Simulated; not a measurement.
# CsIO3, a composed functional: a self-consistent calculation at fixed positions

Program: an electronic-structure code (development build), plane waves with its own PAW datasets. The cell is strained, with displaced atoms. It was generated, and needn't be a real material.

## Input

Lengths are in Å, energies in eV and positions fractional. Keys for the starting density, mixing and convergence are left out.

```yaml
crystal:
  lattice:
    - [3.440504, 1.905953, 2.691266]
    - [-3.393259, 1.821658, 2.69301]
    - [-0.049379, -3.818449, 2.75639]
  atoms:
    - { symbol: Cs, position: [0.322268, 0.344929, 0.305632] }
    - { symbol: I, position: [0.804608, 0.802376, 0.811198] }
    - { symbol: O, position: [0.81907, 0.395, 0.810834] }
    - { symbol: O, position: [0.809504, 0.810359, 0.388038] }
    - { symbol: O, position: [0.373943, 0.80187, 0.792732] }
kpoints:
  mp_grid: { grid: [4, 4, 4], shift: [0.0, 0.0, 0.0] }
magnetization:
  spin_polarized: false
scf:
  occupations: { method: methfessel_paxton, width: 0.0464 }
  lower_state_search: "off"
hamiltonian:
  pseudopotentials: { kind: paw }
  xc: { exchange: r2scan, correlation: pbesol }
basis:
  ecutwfc: 500
```

## Result

- Free energy: -14939.1090 eV per cell, -2987.8218 eV per atom (its zero depends on the PAW datasets)
- Energy extrapolated to zero smearing: -14939.1090 eV per cell
- Valence electrons: 44
- k-points at the start of the run: 36
- Spin: not polarised

Electrons near each atom are the smooth valence density's integral over a sphere (radii in Å: Cs 1.40, I 1.40, O 0.95). The spheres may overlap, only waves up to 11 Å⁻¹ are summed, and the values aren't ionic charges.

| Atom | Electrons |
|---|---|
| Cs 1 | 6.70 |
| I 2 | 15.10 |
| O 3 | 5.63 |
| O 4 | 5.59 |
| O 5 | 5.55 |

Long-wave Fourier components of the smooth valence density, as the integral over the cell of the density times exp(-iG·r), in electrons:

| h k l | d, Å | Re | Im |
|---|---|---|---|
| 1 0 0 | 4.761 | 2.34 | 13.3 |
| 0 0 1 | 4.708 | 2.25 | 13.5 |
| 0 1 0 | 4.693 | 0.53 | 14.5 |
| 1 -1 0 | 3.416 | 10.7 | 0.32 |
| 0 1 1 | 3.372 | -11.4 | 3.43 |
| 1 0 -1 | 3.348 | 10.6 | -0.10 |
| 1 0 1 | 3.348 | -9.77 | 4.42 |
| 0 1 -1 | 3.277 | 10.3 | -0.38 |
| 1 1 0 | 3.273 | -10.2 | 3.93 |
| 1 -1 -1 | 2.793 | -3.56 | 3.31 |
| 1 -1 1 | 2.738 | -2.52 | -4.01 |
| 1 1 1 | 2.713 | 6.88 | -4.08 |
| 1 1 -1 | 2.663 | -4.84 | -2.31 |
| 2 0 0 | 2.381 | -12.1 | 15.4 |

This state isn't known to be the ground state.
